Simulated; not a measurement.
# Sb3V, a composed functional: a self-consistent calculation at fixed positions

Program: an electronic-structure code (development build), plane waves with its own PAW datasets. The cell is a crystal's, with a point defect. It was generated, and needn't be a real material.

## Input

Lengths are in Å, energies in eV and positions fractional. Keys for the starting density, mixing and convergence are left out.

```yaml
crystal:
  lattice:
    - [4.507811, 0.000794, -0.00033]
    - [0.000794, 4.502313, 0.000336]
    - [-0.00033, 0.000336, 4.521394]
  atoms:
    - { symbol: Sb, position: [0.964884, 0.565841, 0.409392] }
    - { symbol: V, position: [0.433601, 0.914484, 0.499534] }
    - { symbol: Sb, position: [0.554917, 0.441761, 0.990097] }
    - { symbol: Sb, position: [0.072704, 0.981004, 0.993773] }
kpoints:
  mp_grid: { grid: [4, 4, 4], shift: [0.0, 0.5, 0.0] }
magnetization:
  spin_polarized: false
scf:
  occupations: { method: fermi_dirac }
  lower_state_search: "off"
hamiltonian:
  pseudopotentials: { kind: paw }
  xc: { exchange: { rpw86: 0.13, pbe: 0.87 }, correlation: pbesol }
basis:
  ecutwfc: 420
```

## Result

- Free energy: -22418.2977 eV per cell, -5604.5744 eV per atom (its zero depends on the PAW datasets)
- Energy extrapolated to zero smearing: -22418.2019 eV per cell
- Valence electrons: 58
- k-points at the start of the run: 32
- Spin: not polarised

Electrons near each atom are the smooth valence density's integral over a sphere (radii in Å: Sb 1.40, V 1.40). The spheres may overlap, only waves up to 11 Å⁻¹ are summed, and the values aren't ionic charges.

| Atom | Electrons |
|---|---|
| Sb 1 | 13.31 |
| V 2 | 11.97 |
| Sb 3 | 13.16 |
| Sb 4 | 13.25 |

Long-wave Fourier components of the smooth valence density, as its integral over the cell times exp(-iG·r), in electrons:

| h k l | d, Å | Re | Im |
|---|---|---|---|
| 0 0 1 | 4.521 | 2.85 | -5.08 |
| 1 0 0 | 4.508 | 1.23 | -2.95 |
| 0 1 0 | 4.502 | -0.90 | 7.28 |
| 1 0 -1 | 3.192 | -1.24 | 6.00 |
| 1 0 1 | 3.192 | 0.89 | -4.21 |
| 0 1 1 | 3.191 | 2.55 | -5.50 |
| 0 1 -1 | 3.190 | -1.83 | -14.3 |
| 1 1 0 | 3.186 | 4.04 | -8.31 |
| 1 -1 0 | 3.185 | -1.24 | -15.6 |
| 1 1 1 | 2.604 | 26.8 | 7.40 |
| 1 1 -1 | 2.604 | 25.0 | -2.49 |
| 1 -1 -1 | 2.604 | 27.1 | -10.4 |
| 1 -1 1 | 2.604 | 23.1 | -2.32 |
| 0 0 2 | 2.261 | 22.7 | 7.54 |

This state isn't known to be the ground state.
